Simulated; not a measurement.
# Fe4Sb4S4, PBEsol: a self-consistent calculation at fixed positions

Program: an electronic-structure code (development build), plane waves with its own PAW datasets. The cell is strained, with displaced atoms. It was generated, and needn't be a real material.

## Input

Lengths are in Å, energies in eV and positions fractional. Keys for the starting density, mixing and convergence are left out.

```yaml
crystal:
  lattice:
    - [6.119998, 0.031249, 0.01498]
    - [0.030782, 6.013412, 0.018748]
    - [2.319336, 0.029403, 5.63846]
  atoms:
    - { symbol: Fe, position: [0.700944, 0.031912, 0.294534] }
    - { symbol: Fe, position: [0.316231, 0.516823, 0.18743] }
    - { symbol: Fe, position: [0.277754, 0.982402, 0.707435] }
    - { symbol: Fe, position: [0.721358, 0.511732, 0.810425] }
    - { symbol: Sb, position: [0.156607, 0.09989, 0.125102] }
    - { symbol: Sb, position: [0.835332, 0.60532, 0.366864] }
    - { symbol: Sb, position: [0.856786, 0.886918, 0.877099] }
    - { symbol: Sb, position: [0.18389, 0.362944, 0.580574] }
    - { symbol: S, position: [0.66298, 0.177662, 0.662952] }
    - { symbol: S, position: [0.362066, 0.67501, 0.811004] }
    - { symbol: S, position: [0.361543, 0.868137, 0.328926] }
    - { symbol: S, position: [0.627342, 0.370519, 0.192792] }
kpoints:
  mp_grid: { grid: [3, 3, 3], shift: [0.0, 0.5, 0.5] }
magnetization:
  spin_polarized: false
scf:
  occupations: { method: fermi_dirac, width: 0.132 }
  lower_state_search: "off"
hamiltonian:
  pseudopotentials: { kind: paw }
  xc: pbesol
basis:
  ecutwfc: 420
```

## Result

- Free energy: -46970.8533 eV per cell, -3914.2378 eV per atom (its zero depends on the PAW datasets)
- Energy extrapolated to zero smearing: -46970.7423 eV per cell
- Valence electrons: 148
- k-points at the start of the run: 14
- Spin: not polarised

Electrons near each atom are the smooth valence density's integral over a sphere (radii in Å: Fe 1.40, Sb 1.40, S 1.32). The spheres may overlap, only waves up to 11 Å⁻¹ are summed, and the values aren't ionic charges.

| Atom | Electrons |
|---|---|
| Fe 1 | 16.17 |
| Fe 2 | 16.23 |
| Fe 3 | 16.42 |
| Fe 4 | 16.03 |
| Sb 5 | 13.20 |
| Sb 6 | 13.16 |
| Sb 7 | 13.24 |
| Sb 8 | 13.18 |
| S 9 | 5.32 |
| S 10 | 5.47 |
| S 11 | 5.49 |
| S 12 | 5.69 |

Long-wave Fourier components of the smooth valence density, as its integral over the cell times exp(-iG·r), in electrons:

| h k l | d, Å | Re | Im |
|---|---|---|---|
| 0 1 0 | 6.013 | 1.24 | 0.34 |
| 1 0 0 | 5.654 | -0.79 | -0.57 |
| 0 0 1 | 5.633 | 0.33 | -3.30 |
| 1 0 1 | 5.079 | 1.57 | 5.81 |
| 1 1 0 | 4.134 | -5.85 | -3.90 |
| 0 1 1 | 4.124 | -0.82 | 7.88 |
| 1 -1 0 | 4.105 | 15.1 | -4.84 |
| 0 1 -1 | 4.098 | 8.04 | 2.65 |
| 1 1 1 | 3.903 | 43.0 | -1.37 |
| 1 -1 1 | 3.857 | 41.3 | 0.30 |
| 1 0 -1 | 3.394 | -0.25 | -1.53 |
| 2 0 1 | 3.035 | 1.42 | -0.41 |
| 1 0 2 | 3.025 | -34.2 | -2.13 |
| 0 2 0 | 3.006 | 45.8 | -4.56 |

This state isn't known to be the ground state.
